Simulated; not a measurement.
# O18P6K2Ni2, r2SCAN +U: a self-consistent calculation at fixed positions

Program: an electronic-structure code (development build), plane waves with its own PAW datasets. The cell is a slab in vacuum. It was generated, and needn't be a real material.

## Input

Lengths are in Å, energies in eV and positions fractional. Keys for the starting density, mixing and convergence are left out.

```yaml
crystal:
  lattice:
    - [6.180293, 0.0, 0.0]
    - [-1.717846, 5.887413, 0.0]
    - [0.0, 0.0, 19.313818]
  atoms:
    - { symbol: O, position: [0.645316, 0.350609, 0.199642], spin: 0.0 }
    - { symbol: O, position: [0.234842, 0.951001, 0.479918], spin: 0.0 }
    - { symbol: O, position: [0.709075, 0.76086, 0.126555], spin: 0.0 }
    - { symbol: O, position: [0.29116, 0.354084, 0.405601], spin: 0.0 }
    - { symbol: O, position: [0.340882, 0.607331, 0.212055], spin: 0.0 }
    - { symbol: O, position: [0.918818, 0.186693, 0.491875], spin: 0.0 }
    - { symbol: P, position: [0.542526, 0.142812, 0.238705], spin: 0.0 }
    - { symbol: P, position: [0.133643, 0.736387, 0.515672], spin: 0.0 }
    - { symbol: P, position: [0.912648, 0.784351, 0.081817], spin: 0.0 }
    - { symbol: P, position: [0.496, 0.374059, 0.362171], spin: 0.0 }
    - { symbol: P, position: [0.19925, 0.745722, 0.195974], spin: 0.0 }
    - { symbol: P, position: [0.771533, 0.34079, 0.479377], spin: 0.0 }
    - { symbol: O, position: [0.335165, 0.99064, 0.190742], spin: 0.0 }
    - { symbol: O, position: [0.92952, 0.599003, 0.470716], spin: 0.0 }
    - { symbol: O, position: [0.838624, 0.592077, 0.024603], spin: 0.0 }
    - { symbol: O, position: [0.419412, 0.183654, 0.303118], spin: 0.0 }
    - { symbol: O, position: [0.093796, 0.693432, 0.123306], spin: 0.0 }
    - { symbol: O, position: [0.688385, 0.28876, 0.40142], spin: 0.0 }
    - { symbol: K, position: [0.357695, 0.364415, 0.085729], spin: 0.0 }
    - { symbol: K, position: [0.947463, 0.968107, 0.364405], spin: 0.0 }
    - { symbol: O, position: [0.687156, 0.993713, 0.256589], spin: 0.0 }
    - { symbol: O, position: [0.278526, 0.588351, 0.532537], spin: 0.0 }
    - { symbol: O, position: [0.021022, 0.994934, 0.048504], spin: 0.0 }
    - { symbol: O, position: [0.612278, 0.606641, 0.326884], spin: 0.0 }
    - { symbol: O, position: [0.003662, 0.745479, 0.247318], spin: 0.0 }
    - { symbol: O, position: [0.587009, 0.344021, 0.52546], spin: 0.0 }
    - { symbol: Ni, position: [0.67992, 0.680317, 0.227978], spin: 2.0 }
    - { symbol: Ni, position: [0.250297, 0.270812, 0.503915], spin: -2.0 }
kpoints:
  mp_grid: { grid: [3, 3, 1], shift: [0.0, 0.5, 0.0] }
magnetization:
  spin_polarized: true
scf:
  occupations: { method: cold, width: 0.0114 }
hamiltonian:
  pseudopotentials: { kind: paw }
  xc: r2scan
  hubbard:
    projectors: all-electron-ortho-atomic
    sites:
      - { species: Ni, l: d, u_eff: 3.97 }
      - { species: O, l: p, u_eff: 1.46 }
basis:
  ecutwfc: 500
```

## Result

- Free energy: -29563.8285 eV per cell, -1055.8510 eV per atom (its zero depends on the PAW datasets)
- Energy extrapolated to zero smearing: -29563.8285 eV per cell
- Valence electrons: 192
- k-points at the start of the run: 5
- Spin: collinear
- Total spin moment of the cell: about 1.9 μB

Electrons near each atom are the smooth valence density's integral over a sphere (radii in Å: O 0.95, P 1.39, K 1.40, Ni 1.38). The spheres may overlap, only waves up to 11 Å⁻¹ are summed, and the values aren't ionic charges. The spin moments are the program's own, from other spheres that don't overlap.

| Atom | Electrons | Spin moment, μB |
|---|---|---|
| O 1 | 6.01 | 0.02 |
| O 2 | 6.00 | 0.08 |
| O 3 | 5.95 | 0.11 |
| O 4 | 5.98 | -0.02 |
| O 5 | 6.09 | 0.02 |
| O 6 | 5.97 | -0.02 |
| P 7 | 10.06 | 0.00 |
| P 8 | 8.83 | 0.08 |
| P 9 | 10.02 | -0.01 |
| P 10 | 9.10 | 0.00 |
| P 11 | 10.50 | 0.00 |
| P 12 | 9.72 | 0.00 |
| O 13 | 6.14 | 0.00 |
| O 14 | 6.08 | 0.06 |
| O 15 | 5.63 | 0.56 |
| O 16 | 6.15 | 0.00 |
| O 17 | 6.14 | 0.00 |
| O 18 | 6.06 | 0.00 |
| K 19 | 7.80 | 0.00 |
| K 20 | 7.84 | 0.00 |
| O 21 | 6.01 | 0.02 |
| O 22 | 5.97 | 0.08 |
| O 23 | 5.97 | 0.10 |
| O 24 | 5.90 | 0.02 |
| O 25 | 5.93 | 0.03 |
| O 26 | 6.01 | -0.02 |
| Ni 27 | 17.80 | 1.76 |
| Ni 28 | 17.60 | -1.73 |

Long-wave Fourier components of the smooth valence density, as the integral over the cell of the density times exp(-iG·r), in electrons:

| h k l | d, Å | Re | Im |
|---|---|---|---|
| 0 0 1 | 19.314 | -38.9 | -102 |
| 0 0 2 | 9.657 | 14.3 | -14.5 |
| 0 0 3 | 6.438 | -49.7 | 3.54 |
| 1 0 0 | 5.933 | -6.59 | -0.58 |
| 0 1 0 | 5.887 | -17.6 | 2.91 |
| 1 0 1 | 5.671 | 19.4 | 34.7 |
| 1 0 -1 | 5.671 | -14.2 | 1.32 |
| 0 1 1 | 5.632 | 25.9 | 41.0 |
| 0 1 -1 | 5.632 | -13.6 | 34.2 |
| 1 0 2 | 5.055 | 23.6 | -30.8 |
| 1 0 -2 | 5.055 | 38.2 | -28.7 |
| 0 1 2 | 5.027 | 14.4 | -29.6 |
| 0 1 -2 | 5.027 | -33.0 | -41.9 |
| 1 -1 0 | 4.925 | 38.4 | -30.6 |

This state isn't known to be the ground state.
